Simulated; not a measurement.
# O6La2Mo, PBE: a self-consistent calculation at fixed positions

Program: an electronic-structure code (development build), plane waves with its own PAW datasets. The cell is strained, with displaced atoms. It was generated, and needn't be a real material.

## Input

Lengths are in Å, energies in eV and positions fractional. Keys for the starting density, mixing and convergence are left out.

```yaml
crystal:
  lattice:
    - [-0.011542, 4.158183, 0.01467]
    - [4.184456, -0.011542, -0.008945]
    - [2.103946, 2.044637, -8.102996]
  atoms:
    - { symbol: O, position: [0.347277, 0.332519, 0.855499] }
    - { symbol: O, position: [0.699942, 0.194556, 0.126135] }
    - { symbol: O, position: [0.788539, 0.823213, 0.874471] }
    - { symbol: O, position: [0.202875, 0.687277, 0.132658] }
    - { symbol: O, position: [0.773696, 0.278228, 0.488236] }
    - { symbol: O, position: [0.261804, 0.781022, 0.501596] }
    - { symbol: La, position: [0.141032, 0.169381, 0.645331] }
    - { symbol: La, position: [0.807922, 0.801495, 0.339502] }
    - { symbol: Mo, position: [0.518898, 0.474712, 0.000709] }
kpoints:
  mp_grid: { grid: [5, 5, 3], shift: [0.5, 0.5, 0.0] }
magnetization:
  spin_polarized: false
scf:
  occupations: { method: fermi_dirac }
  lower_state_search: "off"
hamiltonian:
  pseudopotentials: { kind: paw }
  xc: pbe
basis:
  ecutwfc: 420
```

## Result

- Free energy: -20870.6774 eV per cell, -2318.9642 eV per atom (its zero depends on the PAW datasets)
- Energy extrapolated to zero smearing: -20870.6774 eV per cell
- Valence electrons: 72
- k-points at the start of the run: 38
- Spin: not polarised

Electrons near each atom are the smooth valence density's integral over a sphere (radii in Å: O 0.95, La 1.40, Mo 1.40). The spheres may overlap, only waves up to 11 Å⁻¹ are summed, and the values aren't ionic charges.

| Atom | Electrons |
|---|---|
| O 1 | 5.72 |
| O 2 | 5.86 |
| O 3 | 5.74 |
| O 4 | 5.67 |
| O 5 | 5.71 |
| O 6 | 5.68 |
| La 7 | 8.37 |
| La 8 | 8.39 |
| Mo 9 | 14.23 |

Long-wave Fourier components of the smooth valence density, as its integral over the cell times exp(-iG·r), in electrons:

| h k l | d, Å | Re | Im |
|---|---|---|---|
| 0 0 1 | 8.106 | 5.79 | -0.67 |
| 0 1 1 | 4.056 | -3.41 | -0.34 |
| 0 0 2 | 4.053 | 14.2 | 0.09 |
| 0 1 0 | 4.047 | -4.93 | -0.93 |
| 1 0 0 | 4.035 | -4.87 | 2.74 |
| 1 0 1 | 4.021 | -5.82 | 1.75 |
| 0 1 2 | 3.315 | -16.2 | -2.42 |
| 1 0 -1 | 3.307 | -18.9 | 2.30 |
| 0 1 -1 | 3.302 | -17.4 | -1.32 |
| 1 0 2 | 3.284 | -17.8 | -1.41 |
| 1 -1 0 | 2.958 | 5.85 | -1.01 |
| 1 1 1 | 2.941 | 6.25 | 4.37 |
| 1 -1 -1 | 2.786 | 11.5 | -13.5 |
| 1 -1 1 | 2.771 | 10.4 | 11.8 |

This state isn't known to be the ground state.
